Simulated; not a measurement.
# CdRb2Se2O6, r2SCAN: a self-consistent calculation at fixed positions

Program: an electronic-structure code (development build), plane waves with its own PAW datasets. The cell is a slab in vacuum. It was generated, and needn't be a real material.

## Input

Lengths are in Å, energies in eV and positions fractional. Keys for the starting density, mixing and convergence are left out.

```yaml
crystal:
  lattice:
    - [9.322194, 0.0, 0.0]
    - [2.25034, -6.958442, 0.0]
    - [0.0, 0.0, 18.81228072]
  atoms:
    - { symbol: Cd, position: [0.381749, 0.625685, 0.53501291] }
    - { symbol: Rb, position: [0.17611, 0.220749, 0.53685156] }
    - { symbol: Rb, position: [0.573977, 0.990495, 0.53138748] }
    - { symbol: Se, position: [0.009086, 0.897214, 0.54057667] }
    - { symbol: Se, position: [0.764789, 0.368828, 0.54816749] }
    - { symbol: O, position: [0.111014, 0.640253, 0.53739952] }
    - { symbol: O, position: [0.428315, 0.339171, 0.4617529] }
    - { symbol: O, position: [0.908889, 0.882077, 0.46326599] }
    - { symbol: O, position: [0.608367, 0.591743, 0.5338392] }
    - { symbol: O, position: [0.36076, 0.840863, 0.45183251] }
    - { symbol: O, position: [0.870472, 0.355755, 0.48413412] }
kpoints:
  mp_grid: { grid: [2, 3, 1], shift: [0.0, 0.5, 0.0] }
magnetization:
  spin_polarized: false
scf:
  occupations: { method: fermi_dirac, width: 0.0259 }
  lower_state_search: "off"
hamiltonian:
  pseudopotentials: { kind: paw }
  xc: r2scan
efield:
  axis: 3
  dipole_correction: true
basis:
  ecutwfc: 500
```

## Result

- Free energy: -29178.0544 eV per cell, -2652.5504 eV per atom (its zero depends on the PAW datasets)
- Energy extrapolated to zero smearing: -29178.0283 eV per cell
- Valence electrons: 106
- k-points at the start of the run: 4
- Spin: not polarised

Electrons near each atom are the smooth valence density's integral over a sphere (radii in Å: Cd 1.40, Rb 1.40, Se 1.40, O 0.95). The spheres may overlap, only waves up to 11 Å⁻¹ are summed, and the values aren't ionic charges.

| Atom | Electrons |
|---|---|
| Cd 1 | 18.70 |
| Rb 2 | 7.46 |
| Rb 3 | 7.47 |
| Se 4 | 15.56 |
| Se 5 | 16.32 |
| O 6 | 5.54 |
| O 7 | 5.31 |
| O 8 | 5.53 |
| O 9 | 5.63 |
| O 10 | 5.34 |
| O 11 | 5.84 |

Long-wave Fourier components of the smooth valence density, as its integral over the cell times exp(-iG·r), in electrons:

| h k l | d, Å | Re | Im |
|---|---|---|---|
| 0 0 1 | 18.812 | -102 | 13.7 |
| 0 0 2 | 9.406 | 89.3 | -25.6 |
| 1 0 0 | 8.870 | -1.27 | -1.97 |
| 1 0 1 | 8.023 | -0.08 | 3.61 |
| 1 0 -1 | 8.023 | 2.60 | 0.30 |
| 0 1 0 | 6.958 | -10.2 | 11.3 |
| 1 1 0 | 6.538 | 33.6 | -4.54 |
| 0 1 1 | 6.526 | 8.58 | -14.7 |
| 0 1 -1 | 6.526 | 11.2 | -7.10 |
| 1 0 2 | 6.453 | 1.07 | -4.84 |
| 1 0 -2 | 6.453 | -3.52 | 1.01 |
| 0 0 3 | 6.271 | -71.2 | 34.0 |
| 1 1 1 | 6.176 | -30.2 | 10.7 |
| 1 1 -1 | 6.176 | -34.1 | -2.15 |

This state isn't known to be the ground state.
